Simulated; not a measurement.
# Ir3B4Y2, a composed functional: a self-consistent calculation at fixed positions

Program: an electronic-structure code (development build), plane waves with its own PAW datasets. The cell is a crystal's, with a point defect. It was generated, and needn't be a real material.

## Input

Lengths are in Å, energies in eV and positions fractional. Keys for the starting density, mixing and convergence are left out.

```yaml
crystal:
  lattice:
    - [-0.101228, 4.680004, 2.809231]
    - [-0.031425, -4.638173, 2.741969]
    - [5.564493, -0.0618, -2.900526]
  atoms:
    - { symbol: Ir, position: [0.019851, 0.779079, 0.50535] }
    - { symbol: Ir, position: [0.255264, 0.485106, 0.003789] }
    - { symbol: Ir, position: [0.993367, 0.260263, 0.493697] }
    - { symbol: B, position: [0.681929, 0.788511, 0.229354] }
    - { symbol: B, position: [0.080183, 0.449417, 0.259033] }
    - { symbol: B, position: [0.320261, 0.212501, 0.761019] }
    - { symbol: B, position: [0.943459, 0.586489, 0.777613] }
    - { symbol: "Y", position: [0.382993, 0.141045, 0.252556] }
    - { symbol: "Y", position: [0.620137, 0.871237, 0.738443] }
kpoints:
  mp_grid: { grid: [3, 3, 2], shift: [0, 0, 0] }
magnetization:
  spin_polarized: false
scf:
  occupations: { method: fermi_dirac }
hamiltonian:
  pseudopotentials: { kind: paw }
  xc:
    exchange: pbe
    correlation: pbe
    exx: { coeff: 0.132, omega: 0.252 }
basis:
  ecutwfc: 420
```

## Result

The hybrid ran on the mesh above. Its free energy and density were then corrected to a 4×4×4 mesh, by adding the change that a PBE run showed between the two meshes.

- Free energy: -44135.7072 eV per cell, -4903.9675 eV per atom (its zero depends on the PAW datasets)
- Valence electrons: 85
- k-points at the start of the run: 10
- Spin: not polarised

Electrons near each atom are the smooth valence density's integral over a sphere (radii in Å: Ir 1.40, B 1.15, Y 1.40). The spheres may overlap, only waves up to 11 Å⁻¹ are summed, and the values aren't ionic charges.

| Atom | Electrons |
|---|---|
| Ir 1 | 16.41 |
| Ir 2 | 16.54 |
| Ir 3 | 16.42 |
| B 4 | 3.10 |
| B 5 | 3.00 |
| B 6 | 2.98 |
| B 7 | 2.58 |
| Y 8 | 8.81 |
| Y 9 | 8.80 |

Long-wave Fourier components of the smooth valence density, as its integral over the cell times exp(-iG·r), in electrons:

| h k l | d, Å | Re | Im |
|---|---|---|---|
| 0 0 1 | 5.493 | -14.3 | -0.51 |
| 1 -1 0 | 4.658 | 1.98 | 13.1 |
| 1 0 -1 | 4.474 | -17.9 | -12.2 |
| 0 1 -1 | 4.401 | -5.49 | -2.05 |
| 1 0 0 | 4.321 | 16.7 | -14.3 |
| 0 1 0 | 4.299 | -4.59 | -1.33 |
| 1 -1 -1 | 3.578 | 8.78 | 11.1 |
| 1 -1 1 | 3.528 | -4.26 | 10.6 |
| 1 0 -2 | 2.980 | 25.2 | -11.8 |
| 0 1 -2 | 2.943 | -16.1 | -0.38 |
| 0 1 1 | 2.853 | -17.8 | 0.11 |
| 1 0 1 | 2.846 | -24.3 | -8.60 |
| 1 1 -1 | 2.773 | -3.16 | 9.30 |
| 0 0 2 | 2.747 | 13.2 | -0.50 |

This state isn't known to be the ground state.
